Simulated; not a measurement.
# O11Ba4Si4Ca2, r2SCAN: a self-consistent calculation at fixed positions

Program: an electronic-structure code (development build), plane waves with its own PAW datasets. The cell is a crystal's, with a point defect. It was generated, and needn't be a real material.

## Input

Lengths are in Å, energies in eV and positions fractional. Keys for the starting density, mixing and convergence are left out.

```yaml
crystal:
  lattice:
    - [5.072061, 8.437863, 0.107529]
    - [5.179624, -2.876224, -0.035655]
    - [-1.698511, 2.767795, -6.152771]
  atoms:
    - { symbol: O, position: [0.141014, 0.234103, 0.822259] }
    - { symbol: O, position: [0.638693, 0.734388, 0.814945] }
    - { symbol: O, position: [0.357558, 0.261889, 0.183039] }
    - { symbol: O, position: [0.858448, 0.767935, 0.187999] }
    - { symbol: Ba, position: [0.103709, 0.630956, 0.315157] }
    - { symbol: Ba, position: [0.609375, 0.119102, 0.300819] }
    - { symbol: Ba, position: [0.400135, 0.868121, 0.682698] }
    - { symbol: Ba, position: [0.891485, 0.360653, 0.689765] }
    - { symbol: O, position: [0.14772, 0.608205, 0.717918] }
    - { symbol: O, position: [0.64339, 0.11072, 0.723882] }
    - { symbol: O, position: [0.131298, 0.104148, 0.276563] }
    - { symbol: O, position: [0.635666, 0.608739, 0.272353] }
    - { symbol: O, position: [0.357084, 0.88129, 0.261924] }
    - { symbol: O, position: [0.852216, 0.396384, 0.276627] }
    - { symbol: O, position: [0.866498, 0.891308, 0.723339] }
    - { symbol: Si, position: [0.219574, 0.411771, 0.755143] }
    - { symbol: Si, position: [0.715256, 0.905639, 0.755654] }
    - { symbol: Si, position: [0.285516, 0.092863, 0.240989] }
    - { symbol: Si, position: [0.789781, 0.59211, 0.240625] }
    - { symbol: Ca, position: [0.997203, 0.999914, 0.99817] }
    - { symbol: Ca, position: [0.505505, 0.50095, 0.007053] }
kpoints:
  mp_grid: { grid: [2, 4, 3], shift: [0.0, 0.5, 0.5] }
magnetization:
  spin_polarized: false
scf:
  occupations: { method: cold, width: 0.2812 }
  lower_state_search: "off"
hamiltonian:
  pseudopotentials: { kind: paw }
  xc: r2scan
basis:
  ecutwfc: 500
```

## Result

- Free energy: -36330.3374 eV per cell, -1730.0161 eV per atom (its zero depends on the PAW datasets)
- Energy extrapolated to zero smearing: -36330.3288 eV per cell
- Valence electrons: 142
- k-points at the start of the run: 12
- Spin: not polarised

Electrons near each atom are the smooth valence density's integral over a sphere (radii in Å: O 0.95, Ba 1.40, Si 1.40, Ca 1.40). The spheres may overlap, only waves up to 11 Å⁻¹ are summed, and the values aren't ionic charges.

| Atom | Electrons |
|---|---|
| O 1 | 5.91 |
| O 2 | 5.98 |
| O 3 | 6.01 |
| O 4 | 6.02 |
| Ba 5 | 7.34 |
| Ba 6 | 7.36 |
| Ba 7 | 7.36 |
| Ba 8 | 7.34 |
| O 9 | 5.94 |
| O 10 | 5.92 |
| O 11 | 5.93 |
| O 12 | 5.94 |
| O 13 | 5.93 |
| O 14 | 5.98 |
| O 15 | 5.96 |
| Si 16 | 6.65 |
| Si 17 | 8.94 |
| Si 18 | 9.03 |
| Si 19 | 9.45 |
| Ca 20 | 8.40 |
| Ca 21 | 8.42 |

Long-wave Fourier components of the smooth valence density, as its integral over the cell times exp(-iG·r), in electrons:

| h k l | d, Å | Re | Im |
|---|---|---|---|
| 1 0 0 | 9.553 | 3.57 | 5.37 |
| 0 0 1 | 6.187 | 9.39 | -6.20 |
| 1 0 1 | 5.875 | -5.05 | 3.31 |
| 0 1 0 | 5.381 | 4.63 | 4.10 |
| 0 1 -1 | 5.301 | 2.21 | -5.51 |
| 1 1 0 | 4.973 | -7.71 | -5.53 |
| 1 -1 1 | 4.794 | 1.36 | -5.37 |
| 2 0 0 | 4.777 | 0.74 | -5.32 |
| 1 0 -1 | 4.704 | 2.39 | -3.91 |
| 1 1 -1 | 4.491 | 17.1 | -0.12 |
| 1 -1 0 | 4.447 | 7.51 | 0.18 |
| 2 0 1 | 4.314 | 17.9 | 1.19 |
| 2 1 0 | 3.828 | -2.35 | 4.34 |
| 2 -1 1 | 3.693 | -4.44 | 2.81 |

This state isn't known to be the ground state.
